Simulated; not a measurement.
# Zn16S15P, r2SCAN: a self-consistent calculation at fixed positions

Program: an electronic-structure code (development build), plane waves with its own PAW datasets. The cell is a crystal's, with a point defect. It was generated, and needn't be a real material.

## Input

Lengths are in Å, energies in eV and positions fractional. Keys for the starting density, mixing and convergence are left out.

```yaml
crystal:
  lattice:
    - [-5.427288, 5.427288, 5.427288]
    - [5.427288, -5.427288, 5.427288]
    - [5.427288, 5.427288, -5.427288]
  atoms:
    - { symbol: Zn, position: [0.0, 0.0, 0.00543704] }
    - { symbol: Zn, position: [0.0, 0.25543704, 0.75] }
    - { symbol: Zn, position: [0.0, 0.5, 0.5] }
    - { symbol: Zn, position: [0.0, 0.75, 0.25] }
    - { symbol: Zn, position: [0.25543704, 0.0, 0.75] }
    - { symbol: Zn, position: [0.25, 0.25, 0.5] }
    - { symbol: Zn, position: [0.25, 0.5, 0.25] }
    - { symbol: Zn, position: [0.25, 0.75, 0.0] }
    - { symbol: Zn, position: [0.5, 0.0, 0.5] }
    - { symbol: Zn, position: [0.5, 0.25, 0.25] }
    - { symbol: Zn, position: [0.5, 0.5, 0.0] }
    - { symbol: Zn, position: [0.5, 0.75, 0.75] }
    - { symbol: Zn, position: [0.75, 0.0, 0.25] }
    - { symbol: Zn, position: [0.75, 0.25, 0.0] }
    - { symbol: Zn, position: [0.75, 0.5, 0.75] }
    - { symbol: Zn, position: [0.74456296, 0.74456296, 0.49456296] }
    - { symbol: S, position: [0.25, 0.25, 0.25] }
    - { symbol: S, position: [0.25, 0.5, 0.0] }
    - { symbol: S, position: [0.25, 0.75, 0.75] }
    - { symbol: S, position: [0.25, 0.0, 0.5] }
    - { symbol: S, position: [0.5, 0.25, 0.0] }
    - { symbol: S, position: [0.5, 0.5, 0.75] }
    - { symbol: S, position: [0.5, 0.75, 0.5] }
    - { symbol: S, position: [0.5, 0.0, 0.25] }
    - { symbol: S, position: [0.75, 0.25, 0.75] }
    - { symbol: S, position: [0.75, 0.5, 0.5] }
    - { symbol: S, position: [0.75, 0.75, 0.25] }
    - { symbol: S, position: [0.75, 0.0, 0.0] }
    - { symbol: S, position: [0.0, 0.25, 0.5] }
    - { symbol: S, position: [0.0, 0.5, 0.25] }
    - { symbol: S, position: [0.0, 0.75, 0.0] }
    - { symbol: P, position: [0.0, 0.0, 0.75], spin: 1.0 }
kpoints:
  mp_grid: { grid: [3, 3, 3], shift: [0.0, 0.0, 0.0] }
magnetization:
  spin_polarized: true
scf:
  occupations: { method: fermi_dirac }
hamiltonian:
  pseudopotentials: { kind: paw }
  xc: r2scan
basis:
  ecutwfc: 500
```

## Result

- Free energy: -67585.7887 eV per cell, -2112.0559 eV per atom (its zero depends on the PAW datasets)
- Energy extrapolated to zero smearing: -67585.6917 eV per cell
- Valence electrons: 287
- k-points at the start of the run: 4
- Spin: collinear, with every site's spin moment under 0.01 μB

Electrons near each atom are the smooth valence density's integral over a sphere (radii in Å: Zn 1.40, S 1.32, P 1.39). The spheres may overlap, only waves up to 11 Å⁻¹ are summed, and the values aren't ionic charges.

| Atom | Electrons |
|---|---|
| Zn 1 | 11.44 |
| Zn 2 | 11.44 |
| Zn 3 | 11.40 |
| Zn 4 | 11.40 |
| Zn 5 | 11.44 |
| Zn 6 | 11.40 |
| Zn 7 | 11.40 |
| Zn 8 | 11.40 |
| Zn 9 | 11.40 |
| Zn 10 | 11.40 |
| Zn 11 | 11.40 |
| Zn 12 | 11.40 |
| Zn 13 | 11.40 |
| Zn 14 | 11.40 |
| Zn 15 | 11.40 |
| Zn 16 | 11.44 |
| S 17 | 5.46 |
| S 18 | 5.46 |
| S 19 | 5.46 |
| S 20 | 5.46 |
| S 21 | 5.46 |
| S 22 | 5.46 |
| S 23 | 5.46 |
| S 24 | 5.46 |
| S 25 | 5.46 |
| S 26 | 5.46 |
| S 27 | 5.46 |
| S 28 | 5.46 |
| S 29 | 5.46 |
| S 30 | 5.46 |
| S 31 | 5.46 |
| P 32 | 4.51 |

Long-wave Fourier components of the smooth valence density, as its integral over the cell times exp(-iG·r), in electrons:

| h k l | d, Å | Re | Im |
|---|---|---|---|
| 0 0 1 | 7.675 | 0.00 | -1.68 |
| 0 1 0 | 7.675 | -1.68 | 0.00 |
| 0 1 -1 | 7.675 | 0.00 | 1.68 |
| 1 0 0 | 7.675 | -1.68 | 0.00 |
| 1 0 -1 | 7.675 | 0.00 | 1.68 |
| 1 -1 0 | 7.675 | -1.68 | 0.00 |
| 1 1 -1 | 5.427 | 0.00 | 2.31 |
| 1 -1 1 | 5.427 | 0.00 | -2.31 |
| 1 -1 -1 | 5.427 | 0.00 | 2.31 |
| 0 2 -1 | 4.431 | 0.68 | 1.56 |
| 1 1 0 | 4.431 | -1.56 | -0.68 |
| 1 1 -2 | 4.431 | 1.56 | 0.68 |
| 2 0 -1 | 4.431 | 0.68 | 1.56 |
| 0 1 1 | 4.431 | 0.68 | -1.56 |

This state isn't known to be the ground state.
